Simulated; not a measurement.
# NaScTe2, PBEsol: a self-consistent calculation at fixed positions

Program: an electronic-structure code (development build), plane waves with its own PAW datasets. The cell is a known structure type with other elements put in, at an estimated volume, with no exact symmetry. It was generated, and needn't be a real material.

## Input

Lengths are in Å, energies in eV and positions fractional. Keys for the starting density, mixing and convergence are left out.

```yaml
crystal:
  lattice:
    - [4.14004325, 0.00939835, -0.00120523]
    - [-2.0618826, 3.57264272, 0.00890945]
    - [-2.06945357, 1.2048133, 7.44955819]
  atoms:
    - { symbol: Na, position: [0.049274, 0.885868, 0.973731] }
    - { symbol: Sc, position: [0.540501, 0.551637, 0.476586] }
    - { symbol: Te, position: [0.260141, 0.68513, 0.728362] }
    - { symbol: Te, position: [0.699335, 0.275128, 0.284974] }
kpoints:
  mp_grid: { grid: [5, 5, 3], shift: [0.0, 0.0, 0.0] }
magnetization:
  spin_polarized: false
scf:
  occupations: { method: gaussian, width: 0.0105 }
  lower_state_search: "off"
hamiltonian:
  pseudopotentials: { kind: paw }
  xc: pbesol
basis:
  ecutwfc: 420
```

## Result

- Free energy: -17394.0056 eV per cell, -4348.5014 eV per atom (its zero depends on the PAW datasets)
- Energy extrapolated to zero smearing: -17394.0056 eV per cell
- Valence electrons: 52
- k-points at the start of the run: 38
- Spin: not polarised

Electrons near each atom are the smooth valence density's integral over a sphere (radii in Å: Na 1.40, Sc 1.40, Te 1.40). The spheres may overlap, only waves up to 11 Å⁻¹ are summed, and the values aren't ionic charges.

| Atom | Electrons |
|---|---|
| Na 1 | 8.32 |
| Sc 2 | 9.62 |
| Te 3 | 14.24 |
| Te 4 | 14.35 |

Long-wave Fourier components of the smooth valence density, as its integral over the cell times exp(-iG·r), in electrons:

| h k l | d, Å | Re | Im |
|---|---|---|---|
| 0 0 1 | 7.446 | -6.56 | 0.21 |
| 0 0 2 | 3.723 | -7.04 | 6.22 |
| 1 0 0 | 3.546 | -4.26 | -0.85 |
| 1 -1 -1 | 3.533 | 8.56 | -5.41 |
| 0 1 0 | 3.530 | -7.39 | 6.16 |
| 1 0 -1 | 3.416 | -6.70 | -9.25 |
| 0 1 1 | 3.411 | -7.46 | 2.61 |
| 1 -1 0 | 3.403 | -8.13 | -5.55 |
| 1 0 1 | 3.023 | 31.8 | -0.02 |
| 1 -1 -2 | 3.015 | 20.1 | -6.77 |
| 0 1 -1 | 3.006 | 29.8 | 3.74 |
| 0 1 2 | 2.799 | 7.83 | 6.23 |
| 1 0 -2 | 2.796 | 9.11 | 1.19 |
| 1 -1 1 | 2.788 | -6.71 | -5.95 |

This state isn't known to be the ground state.
